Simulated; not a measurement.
# Li4Ga4Rb4, PBE: a self-consistent calculation at fixed positions

Program: an electronic-structure code (development build), plane waves with its own PAW datasets. The cell is a known structure type with other elements put in, at an estimated volume. It was generated, and needn't be a real material.

## Input

Lengths are in Å, energies in eV and positions fractional. Keys for the starting density, mixing and convergence are left out.

```yaml
crystal:
  lattice:
    - [6.829425, 0.0, 0.0]
    - [0.0, 3.658026, 0.0]
    - [0.0, 0.0, 9.241767]
  atoms:
    - { symbol: Li, position: [0.1043, 0.25, 0.4978] }
    - { symbol: Li, position: [0.3957, 0.75, 0.9978] }
    - { symbol: Li, position: [0.6043, 0.25, 0.0022] }
    - { symbol: Li, position: [0.8957, 0.75, 0.5022] }
    - { symbol: Ga, position: [0.3121, 0.25, 0.9522] }
    - { symbol: Ga, position: [0.1879, 0.75, 0.4522] }
    - { symbol: Ga, position: [0.8121, 0.25, 0.5478] }
    - { symbol: Ga, position: [0.6879, 0.75, 0.0478] }
    - { symbol: Rb, position: [0.9962, 0.25, 0.1797] }
    - { symbol: Rb, position: [0.5038, 0.75, 0.6797] }
    - { symbol: Rb, position: [0.4962, 0.25, 0.3203] }
    - { symbol: Rb, position: [0.0038, 0.75, 0.8203] }
kpoints:
  mp_grid: { grid: [3, 5, 2], shift: [0.0, 0.0, 0.5] }
magnetization:
  spin_polarized: false
scf:
  occupations: { method: fermi_dirac }
  lower_state_search: "off"
hamiltonian:
  pseudopotentials: { kind: paw }
  xc: pbe
basis:
  ecutwfc: 420
```

## Result

- Free energy: -29005.1790 eV per cell, -2417.0982 eV per atom (its zero depends on the PAW datasets)
- Energy extrapolated to zero smearing: -29005.0740 eV per cell
- Valence electrons: 100
- k-points at the start of the run: 6
- Spin: not polarised

Electrons near each atom are the smooth valence density's integral over a sphere (radii in Å: Li 1.40, Ga 1.40, Rb 1.40). The spheres may overlap, only waves up to 11 Å⁻¹ are summed, and the values aren't ionic charges.

| Atom | Electrons |
|---|---|
| Li 1 | 4.33 |
| Li 2 | 4.33 |
| Li 3 | 4.33 |
| Li 4 | 4.33 |
| Ga 5 | 12.27 |
| Ga 6 | 12.27 |
| Ga 7 | 12.27 |
| Ga 8 | 12.27 |
| Rb 9 | 7.58 |
| Rb 10 | 7.58 |
| Rb 11 | 7.58 |
| Rb 12 | 7.58 |

Long-wave Fourier components of the smooth valence density, as its integral over the cell times exp(-iG·r), in electrons:

| h k l | d, Å | Re | Im |
|---|---|---|---|
| 1 0 1 | 5.492 | -13.2 | 0.00 |
| 1 0 -1 | 5.492 | -13.2 | 0.00 |
| 0 0 2 | 4.621 | 30.2 | 0.00 |
| 1 0 2 | 3.827 | 22.0 | 0.00 |
| 1 0 -2 | 3.827 | -22.0 | 0.00 |
| 2 0 0 | 3.415 | -6.21 | 0.00 |
| 0 1 1 | 3.401 | -6.16 | 0.00 |
| 0 1 -1 | 3.401 | 6.16 | 0.00 |
| 2 0 1 | 3.203 | -7.12 | 0.00 |
| 2 0 -1 | 3.203 | 7.12 | 0.00 |
| 1 1 1 | 3.045 | -27.5 | 0.00 |
| 1 1 -1 | 3.045 | -27.5 | 0.00 |
| 1 -1 1 | 3.045 | 27.5 | 0.00 |
| 1 -1 -1 | 3.045 | 27.5 | 0.00 |

This state isn't known to be the ground state.
